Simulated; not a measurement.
# Sb4Yb2Mg4, PBE: a self-consistent calculation at fixed positions

Program: an electronic-structure code (development build), plane waves with its own PAW datasets. The cell is strained, with displaced atoms. It was generated, and needn't be a real material.

## Input

Lengths are in Å, energies in eV and positions fractional. Keys for the starting density, mixing and convergence are left out.

```yaml
crystal:
  lattice:
    - [7.243337, 4.220345, 0.052613]
    - [-2.37176, 4.146412, -0.034468]
    - [4.878149, 0.013192, 7.895113]
  atoms:
    - { symbol: Sb, position: [0.184347, 0.104037, 0.251746] }
    - { symbol: Sb, position: [0.73084, 0.70814, 0.262715] }
    - { symbol: Sb, position: [0.283631, 0.323889, 0.722811] }
    - { symbol: Sb, position: [0.822303, 0.864479, 0.72625] }
    - { symbol: Yb, position: [0.947792, 0.984955, 0.003249] }
    - { symbol: Yb, position: [0.558589, 0.532146, 0.97865] }
    - { symbol: Mg, position: [0.014341, 0.283594, 0.616558] }
    - { symbol: Mg, position: [0.4493, 0.918412, 0.679897] }
    - { symbol: Mg, position: [0.495091, 0.281027, 0.363864] }
    - { symbol: Mg, position: [0.941896, 0.717194, 0.373431] }
kpoints:
  mp_grid: { grid: [3, 4, 3], shift: [0.0, 0.0, 0.0] }
magnetization:
  spin_polarized: false
scf:
  occupations: { method: fermi_dirac }
  lower_state_search: "off"
hamiltonian:
  pseudopotentials: { kind: paw }
  xc: pbe
basis:
  ecutwfc: 420
```

## Result

- Free energy: -61226.1991 eV per cell, -6122.6199 eV per atom (its zero depends on the PAW datasets)
- Energy extrapolated to zero smearing: -61226.1339 eV per cell
- Valence electrons: 148
- k-points at the start of the run: 19
- Spin: not polarised

Electrons near each atom are the smooth valence density's integral over a sphere (radii in Å: Sb 1.40, Yb 1.40, Mg 1.40). The spheres may overlap, only waves up to 11 Å⁻¹ are summed, and the values aren't ionic charges.

| Atom | Electrons |
|---|---|
| Sb 1 | 13.13 |
| Sb 2 | 13.32 |
| Sb 3 | 13.35 |
| Sb 4 | 13.27 |
| Yb 5 | 21.97 |
| Yb 6 | 21.91 |
| Mg 7 | 8.94 |
| Mg 8 | 9.12 |
| Mg 9 | 8.77 |
| Mg 10 | 9.06 |

Long-wave Fourier components of the smooth valence density, as its integral over the cell times exp(-iG·r), in electrons:

| h k l | d, Å | Re | Im |
|---|---|---|---|
| 0 0 1 | 7.851 | 15.3 | 3.12 |
| 1 0 1 | 7.434 | 3.44 | 9.35 |
| 1 0 0 | 7.356 | 7.15 | 14.2 |
| 0 1 -1 | 4.588 | -5.95 | 8.51 |
| 0 1 0 | 4.551 | 11.3 | 4.31 |
| 1 0 2 | 4.465 | -7.52 | 5.70 |
| 1 0 -1 | 4.414 | -8.15 | 17.0 |
| 2 0 1 | 4.191 | -6.54 | -3.95 |
| 1 1 0 | 4.165 | -3.43 | 0.89 |
| 1 -1 1 | 4.136 | 4.53 | -2.56 |
| 0 0 2 | 3.925 | -10.8 | 1.11 |
| 2 0 2 | 3.717 | 60.3 | 1.60 |
| 1 1 -1 | 3.688 | 48.7 | -3.63 |
| 1 -1 2 | 3.687 | 27.7 | 13.0 |

This state isn't known to be the ground state.
